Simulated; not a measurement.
# GeMg2, r2SCAN: a self-consistent calculation at fixed positions

Program: an electronic-structure code (development build), plane waves with its own PAW datasets. The cell is a known structure type with other elements put in, then strained and with its atoms displaced. It was generated, and needn't be a real material.

## Input

Lengths are in Å, energies in eV and positions fractional. Keys for the starting density, mixing and convergence are left out.

```yaml
crystal:
  lattice:
    - [-0.005685, 3.189233, 3.188279]
    - [3.193293, -0.020212, 3.202806]
    - [3.188092, 3.198559, -0.015011]
  atoms:
    - { symbol: Ge, position: [0.963128, 0.885297, 0.040362] }
    - { symbol: Mg, position: [0.279626, 0.296631, 0.242195] }
    - { symbol: Mg, position: [0.732571, 0.796897, 0.74954] }
kpoints:
  mp_grid: { grid: [5, 5, 5], shift: [0.5, 0.5, 0.5] }
magnetization:
  spin_polarized: false
scf:
  occupations: { method: fermi_dirac }
  lower_state_search: "off"
hamiltonian:
  pseudopotentials: { kind: paw }
  xc: r2scan
basis:
  ecutwfc: 500
```

## Result

- Free energy: -8155.3164 eV per cell, -2718.4388 eV per atom (its zero depends on the PAW datasets)
- Energy extrapolated to zero smearing: -8155.3147 eV per cell
- Valence electrons: 34
- k-points at the start of the run: 63
- Spin: not polarised

Electrons near each atom are the smooth valence density's integral over a sphere (radii in Å: Ge 1.40, Mg 1.40). The spheres may overlap, only waves up to 11 Å⁻¹ are summed, and the values aren't ionic charges.

| Atom | Electrons |
|---|---|
| Ge 1 | 13.27 |
| Mg 2 | 9.09 |
| Mg 3 | 9.05 |

Long-wave Fourier components of the smooth valence density, as the integral over the cell of the density times exp(-iG·r), in electrons:

| h k l | d, Å | Re | Im |
|---|---|---|---|
| 0 1 0 | 3.711 | 8.23 | 7.30 |
| 0 0 1 | 3.703 | 11.0 | -2.75 |
| 1 0 0 | 3.688 | 8.40 | 2.62 |
| 1 1 1 | 3.679 | 10.2 | 6.49 |
| 1 0 1 | 3.204 | -4.24 | -0.05 |
| 1 1 0 | 3.203 | -7.73 | 13.0 |
| 0 1 1 | 3.193 | -4.94 | 8.43 |
| 0 1 -1 | 2.276 | 16.2 | 2.68 |
| 1 -1 0 | 2.266 | 18.7 | -0.62 |
| 1 0 -1 | 2.262 | 19.2 | 2.92 |
| 1 2 1 | 2.261 | 11.3 | 0.88 |
| 1 1 2 | 2.258 | 18.9 | 0.01 |
| 2 1 1 | 2.255 | 15.9 | 2.30 |
| 1 -1 1 | 1.938 | 3.71 | -5.05 |

This state isn't known to be the ground state.
